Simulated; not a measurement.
# Li4W2Cl8, PBE: a self-consistent calculation at fixed positions

Program: an electronic-structure code (development build), plane waves with its own PAW datasets. The cell is a known structure type with other elements put in, at an estimated volume. It was generated, and needn't be a real material.

## Input

Lengths are in Å, energies in eV and positions fractional. Keys for the starting density, mixing and convergence are left out.

```yaml
crystal:
  lattice:
    - [-7.444641, 0.0, 0.0]
    - [3.406478, -3.768692, 5.085072]
    - [-3.406478, 3.768692, 5.085072]
  atoms:
    - { symbol: Li, position: [0.75, 0.812, 0.812] }
    - { symbol: Li, position: [0.25, 0.188, 0.188] }
    - { symbol: Li, position: [0.0, 0.5, 0.5] }
    - { symbol: Li, position: [0.5, 0.5, 0.5] }
    - { symbol: W, position: [0.5, 0.0, 0.5] }
    - { symbol: W, position: [0.0, 0.5, 0.0] }
    - { symbol: Cl, position: [0.9982, 0.2613, 0.7533] }
    - { symbol: Cl, position: [0.5018, 0.7533, 0.2613] }
    - { symbol: Cl, position: [0.0018, 0.7387, 0.2467] }
    - { symbol: Cl, position: [0.4982, 0.2467, 0.7387] }
    - { symbol: Cl, position: [0.0023, 0.266, 0.25] }
    - { symbol: Cl, position: [0.4977, 0.25, 0.266] }
    - { symbol: Cl, position: [0.9977, 0.734, 0.75] }
    - { symbol: Cl, position: [0.5023, 0.75, 0.734] }
kpoints:
  mp_grid: { grid: [3, 3, 3], shift: [0.0, 0.5, 0.5] }
magnetization:
  spin_polarized: false
scf:
  occupations: { method: fermi_dirac, width: 0.0149 }
  lower_state_search: "off"
hamiltonian:
  pseudopotentials: { kind: paw }
  xc: pbe
basis:
  ecutwfc: 420
```

## Result

- Free energy: -30234.3482 eV per cell, -2159.5963 eV per atom (its zero depends on the PAW datasets)
- Energy extrapolated to zero smearing: -30234.3404 eV per cell
- Valence electrons: 96
- k-points at the start of the run: 10
- Spin: not polarised

Electrons near each atom are the smooth valence density's integral over a sphere (radii in Å: Li 1.40, W 1.40, Cl 1.28). The spheres may overlap, only waves up to 11 Å⁻¹ are summed, and the values aren't ionic charges.

| Atom | Electrons |
|---|---|
| Li 1 | 3.38 |
| Li 2 | 3.38 |
| Li 3 | 2.71 |
| Li 4 | 2.71 |
| W 5 | 12.23 |
| W 6 | 12.23 |
| Cl 7 | 6.26 |
| Cl 8 | 6.26 |
| Cl 9 | 6.26 |
| Cl 10 | 6.26 |
| Cl 11 | 6.33 |
| Cl 12 | 6.33 |
| Cl 13 | 6.33 |
| Cl 14 | 6.33 |

Long-wave Fourier components of the smooth valence density, as its integral over the cell times exp(-iG·r), in electrons:

| h k l | d, Å | Re | Im |
|---|---|---|---|
| 0 0 1 | 6.056 | -4.82 | 0.00 |
| 0 1 0 | 6.056 | -4.82 | 0.00 |
| 1 0 1 | 5.994 | 20.7 | 0.00 |
| 1 -1 0 | 5.994 | -20.7 | 0.00 |
| 0 1 1 | 5.085 | -19.9 | 0.00 |
| 0 1 -1 | 3.769 | -10.1 | 0.00 |
| 1 -1 -1 | 3.741 | 2.78 | 0.00 |
| 1 1 1 | 3.741 | -2.78 | 0.00 |
| 2 -1 1 | 3.709 | -17.8 | 0.00 |
| 1 0 2 | 3.594 | -3.05 | 0.00 |
| 1 -2 0 | 3.594 | 3.05 | 0.00 |
| 1 0 -1 | 3.292 | 21.6 | 0.00 |
| 1 1 0 | 3.292 | -21.6 | 0.00 |
| 2 0 1 | 3.262 | -6.73 | 0.00 |

This state isn't known to be the ground state.
